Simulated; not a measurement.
# PtPrAg2, PBE: a self-consistent calculation at fixed positions

Program: an electronic-structure code (development build), plane waves with its own PAW datasets. The cell is a known structure type with other elements put in, then strained and with its atoms displaced. It was generated, and needn't be a real material.

## Input

Lengths are in Å, energies in eV and positions fractional. Keys for the starting density, mixing and convergence are left out.

```yaml
crystal:
  lattice:
    - [-0.002658, 3.457177, 3.449011]
    - [3.471127, -0.041488, 3.487841]
    - [3.419737, 3.444617, 0.009903]
  atoms:
    - { symbol: Pt, position: [0.999853, 0.966247, 0.028138] }
    - { symbol: Pr, position: [0.501869, 0.496071, 0.507878] }
    - { symbol: Ag, position: [0.264053, 0.238369, 0.243235] }
    - { symbol: Ag, position: [0.735519, 0.759572, 0.744398] }
kpoints:
  mp_grid: { grid: [5, 5, 5], shift: [0.0, 0.0, 0.0] }
magnetization:
  spin_polarized: false
scf:
  occupations: { method: fermi_dirac, width: 0.0853 }
  lower_state_search: "off"
hamiltonian:
  pseudopotentials: { kind: paw }
  xc: pbe
basis:
  ecutwfc: 420
```

## Result

- Free energy: -34639.0997 eV per cell, -8659.7749 eV per atom (its zero depends on the PAW datasets)
- Energy extrapolated to zero smearing: -34638.9004 eV per cell
- Valence electrons: 69
- k-points at the start of the run: 63
- Spin: not polarised

Electrons near each atom are the smooth valence density's integral over a sphere (radii in Å: Pt 1.40, Pr 1.40, Ag 1.40). The spheres may overlap, only waves up to 11 Å⁻¹ are summed, and the values aren't ionic charges.

| Atom | Electrons |
|---|---|
| Pt 1 | 16.80 |
| Pr 2 | 10.42 |
| Ag 3 | 18.12 |
| Ag 4 | 18.13 |

Long-wave Fourier components of the smooth valence density, as its integral over the cell times exp(-iG·r), in electrons:

| h k l | d, Å | Re | Im |
|---|---|---|---|
| 0 1 0 | 4.047 | 7.41 | 2.69 |
| 1 0 0 | 3.987 | 3.04 | 0.10 |
| 1 1 1 | 3.983 | 6.29 | 0.80 |
| 0 0 1 | 3.967 | 5.62 | -1.98 |
| 1 0 1 | 3.471 | -8.86 | -3.67 |
| 1 1 0 | 3.463 | -9.05 | 2.46 |
| 0 1 1 | 3.446 | -8.70 | -0.99 |
| 1 -1 0 | 2.465 | 33.6 | -2.08 |
| 0 1 -1 | 2.462 | 33.3 | 2.91 |
| 1 2 1 | 2.460 | 33.6 | 3.22 |
| 2 1 1 | 2.442 | 33.5 | 1.14 |
| 1 1 2 | 2.427 | 33.2 | 0.26 |
| 1 0 -1 | 2.426 | 33.2 | 0.87 |
| 1 -1 1 | 2.108 | 0.89 | -2.48 |

This state isn't known to be the ground state.
